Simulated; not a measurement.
# Si2Hg, a composed functional: a self-consistent calculation at fixed positions

Program: an electronic-structure code (development build), plane waves with its own PAW datasets. The cell is a known structure type with other elements put in, at an estimated volume. It was generated, and needn't be a real material.

## Input

Lengths are in Å, energies in eV and positions fractional. Keys for the starting density, mixing and convergence are left out.

```yaml
crystal:
  lattice:
    - [3.694182, 0.0, 0.0]
    - [-1.847091, 3.199256, 0.0]
    - [0.0, 0.0, 4.293177]
  atoms:
    - { symbol: Si, position: [0.3333, 0.6667, 0.5] }
    - { symbol: Si, position: [0.6666, 0.3333, 0.5] }
    - { symbol: Hg, position: [0.0, 0.0, 0.0] }
kpoints:
  mp_grid: { grid: [3, 3, 3], shift: [0, 0, 0] }
magnetization:
  spin_polarized: false
scf:
  occupations: { method: cold, width: 0.0157 }
hamiltonian:
  pseudopotentials: { kind: paw }
  xc: { exchange: pbesol, correlation: pbesol, exx: { coeff: 0.079 } }
basis:
  ecutwfc: 420
```

## Result

The hybrid ran on the mesh above. Its free energy and density were then corrected to a 6×6×4 mesh, by adding the change that a PBEsol run showed between the two meshes.

- Free energy: -14924.8369 eV per cell, -4974.9456 eV per atom (its zero depends on the PAW datasets)
- Valence electrons: 28
- k-points at the start of the run: 8
- Spin: not polarised

Electrons near each atom are the smooth valence density's integral over a sphere (radii in Å: Si 1.40, Hg 1.40). The spheres may overlap, only waves up to 11 Å⁻¹ are summed, and the values aren't ionic charges.

| Atom | Electrons |
|---|---|
| Si 1 | 3.99 |
| Si 2 | 3.99 |
| Hg 3 | 18.65 |

Long-wave Fourier components of the smooth valence density, as its integral over the cell times exp(-iG·r), in electrons:

| h k l | d, Å | Re | Im |
|---|---|---|---|
| 0 0 1 | 4.293 | 11.3 | 0.00 |
| 0 1 0 | 3.199 | 11.9 | 0.00 |
| 1 0 0 | 3.199 | 11.9 | 0.00 |
| 1 -1 0 | 3.199 | 11.9 | 0.00 |
| 0 1 1 | 2.565 | 11.4 | 0.00 |
| 0 1 -1 | 2.565 | 11.4 | 0.00 |
| 1 0 1 | 2.565 | 11.4 | 0.00 |
| 1 0 -1 | 2.565 | 11.4 | 0.00 |
| 1 -1 1 | 2.565 | 11.4 | 0.00 |
| 1 -1 -1 | 2.565 | 11.4 | 0.00 |
| 0 0 2 | 2.147 | 9.22 | 0.00 |
| 1 1 0 | 1.847 | 6.45 | 0.00 |
| 1 -2 0 | 1.847 | 6.45 | 0.00 |
| 2 -1 0 | 1.847 | 6.42 | 0.00 |

This state isn't known to be the ground state.
